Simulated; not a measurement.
# In2Fe2O6, B3LYP: a self-consistent calculation at fixed positions

Program: an electronic-structure code (development build), plane waves with its own PAW datasets. The cell matches entry 2009424 of the Crystallography Open Database, at 1.019 times its volume per atom.

## Input

Lengths are in Å, energies in eV and positions fractional. Keys for the starting density, mixing and convergence are left out.

```yaml
crystal:
  lattice:
    - [3.347649, 0.0, 0.0]
    - [-1.673824, 2.899152, 0.0]
    - [0.0, 0.0, 12.250563]
  atoms:
    - { symbol: In, position: [0.0, 0.0, 0.0] }
    - { symbol: In, position: [0.0, 0.0, 0.5] }
    - { symbol: Fe, position: [0.66667, 0.33333, 0.25] }
    - { symbol: Fe, position: [0.33333, 0.66667, 0.75] }
    - { symbol: O, position: [0.66667, 0.33333, 0.085] }
    - { symbol: O, position: [0.33333, 0.66667, 0.585] }
    - { symbol: O, position: [0.66667, 0.33333, 0.415] }
    - { symbol: O, position: [0.33333, 0.66667, 0.915] }
    - { symbol: O, position: [0.0, 0.0, 0.25] }
    - { symbol: O, position: [0.0, 0.0, 0.75] }
kpoints:
  mp_grid: { grid: [4, 4, 1], shift: [0, 0, 0] }
magnetization:
  spin_polarized: false
scf:
  occupations: { method: fermi_dirac }
hamiltonian:
  pseudopotentials: { kind: paw }
  xc: b3lyp
basis:
  ecutwfc: 420
```

## Result

The hybrid ran on the mesh above. Its free energy and density were then corrected to a 6×6×2 mesh, by adding the change that a BLYP run showed between the two meshes.

- Free energy: -23608.5237 eV per cell, -2360.8524 eV per atom (its zero depends on the PAW datasets)
- Valence electrons: 94
- k-points at the start of the run: 4
- Spin: not polarised

Electrons near each atom are the smooth valence density's integral over a sphere (radii in Å: In 1.40, Fe 1.40, O 0.95). The spheres may overlap, only waves up to 11 Å⁻¹ are summed, and the values aren't ionic charges.

| Atom | Electrons |
|---|---|
| In 1 | 11.56 |
| In 2 | 11.56 |
| Fe 3 | 16.03 |
| Fe 4 | 16.03 |
| O 5 | 5.72 |
| O 6 | 5.72 |
| O 7 | 5.72 |
| O 8 | 5.72 |
| O 9 | 5.68 |
| O 10 | 5.68 |

Long-wave Fourier components of the smooth valence density, as its integral over the cell times exp(-iG·r), in electrons:

| h k l | d, Å | Re | Im |
|---|---|---|---|
| 0 0 2 | 6.125 | -7.04 | 0.00 |
| 0 0 4 | 3.063 | 36.9 | 0.00 |
| 0 1 0 | 2.899 | 3.50 | 0.00 |
| 1 0 0 | 2.899 | 3.50 | 0.00 |
| 1 -1 0 | 2.899 | 3.50 | 0.00 |
| 0 1 1 | 2.821 | -26.7 | 0.00 |
| 0 1 -1 | 2.821 | 26.7 | 0.00 |
| 1 0 1 | 2.821 | 26.7 | 0.00 |
| 1 0 -1 | 2.821 | -26.7 | 0.00 |
| 1 -1 1 | 2.821 | -26.7 | 0.00 |
| 1 -1 -1 | 2.821 | 26.7 | 0.00 |
| 0 1 2 | 2.620 | 11.6 | 0.00 |
| 0 1 -2 | 2.620 | 11.6 | 0.00 |
| 1 0 2 | 2.620 | 11.6 | 0.00 |

This state isn't known to be the ground state.
